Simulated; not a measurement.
# Sb2Zr6Fe, r2SCAN: a self-consistent calculation at fixed positions

Program: an electronic-structure code (development build), plane waves with its own PAW datasets. The cell is a known structure type with other elements put in, at an estimated volume. It was generated, and needn't be a real material.

## Input

Lengths are in Å, energies in eV and positions fractional. Keys for the starting density, mixing and convergence are left out.

```yaml
crystal:
  lattice:
    - [7.706321, 0.0, 0.0]
    - [-3.85316, 6.673874, 0.0]
    - [0.0, 0.0, 3.605065]
  atoms:
    - { symbol: Sb, position: [0.3333, 0.6667, 0.5] }
    - { symbol: Sb, position: [0.6667, 0.3333, 0.5] }
    - { symbol: Zr, position: [0.5961, 0.0, 0.0] }
    - { symbol: Zr, position: [0.4039, 0.4039, 0.0] }
    - { symbol: Zr, position: [0.0, 0.5961, 0.0] }
    - { symbol: Zr, position: [0.2428, 0.0, 0.5] }
    - { symbol: Zr, position: [0.7572, 0.7572, 0.5] }
    - { symbol: Zr, position: [0.0, 0.2428, 0.5] }
    - { symbol: Fe, position: [0.0, 0.0, 0.0] }
kpoints:
  mp_grid: { grid: [3, 3, 5], shift: [0.0, 0.0, 0.5] }
magnetization:
  spin_polarized: false
scf:
  occupations: { method: gaussian, width: 0.1169 }
  lower_state_search: "off"
hamiltonian:
  pseudopotentials: { kind: paw }
  xc: r2scan
basis:
  ecutwfc: 500
```

## Result

- Free energy: -42659.0136 eV per cell, -4739.8904 eV per atom (its zero depends on the PAW datasets)
- Energy extrapolated to zero smearing: -42658.9826 eV per cell
- Valence electrons: 118
- k-points at the start of the run: 12
- Spin: not polarised

Electrons near each atom are the smooth valence density's integral over a sphere (radii in Å: Sb 1.40, Zr 1.40, Fe 1.40). The spheres may overlap, only waves up to 11 Å⁻¹ are summed, and the values aren't ionic charges.

| Atom | Electrons |
|---|---|
| Sb 1 | 13.48 |
| Sb 2 | 13.48 |
| Zr 3 | 10.01 |
| Zr 4 | 10.01 |
| Zr 5 | 10.01 |
| Zr 6 | 10.11 |
| Zr 7 | 10.11 |
| Zr 8 | 10.11 |
| Fe 9 | 16.08 |

Long-wave Fourier components of the smooth valence density, as its integral over the cell times exp(-iG·r), in electrons:

| h k l | d, Å | Re | Im |
|---|---|---|---|
| 0 1 0 | 6.674 | 6.27 | 0.00 |
| 1 0 0 | 6.674 | 6.27 | 0.00 |
| 1 -1 0 | 6.674 | 6.25 | 0.00 |
| 1 1 0 | 3.853 | 17.6 | 1.23 |
| 2 -1 0 | 3.853 | 17.6 | -1.23 |
| 1 -2 0 | 3.853 | 17.6 | 1.23 |
| 0 0 1 | 3.605 | -7.68 | 0.00 |
| 0 2 0 | 3.337 | 7.16 | 0.00 |
| 2 0 0 | 3.337 | 7.16 | 0.00 |
| 2 -2 0 | 3.337 | 7.18 | 0.00 |
| 0 1 1 | 3.172 | 10.3 | 0.00 |
| 0 1 -1 | 3.172 | 10.3 | 0.00 |
| 1 0 1 | 3.172 | 10.3 | 0.00 |
| 1 0 -1 | 3.172 | 10.3 | 0.00 |

This state isn't known to be the ground state.
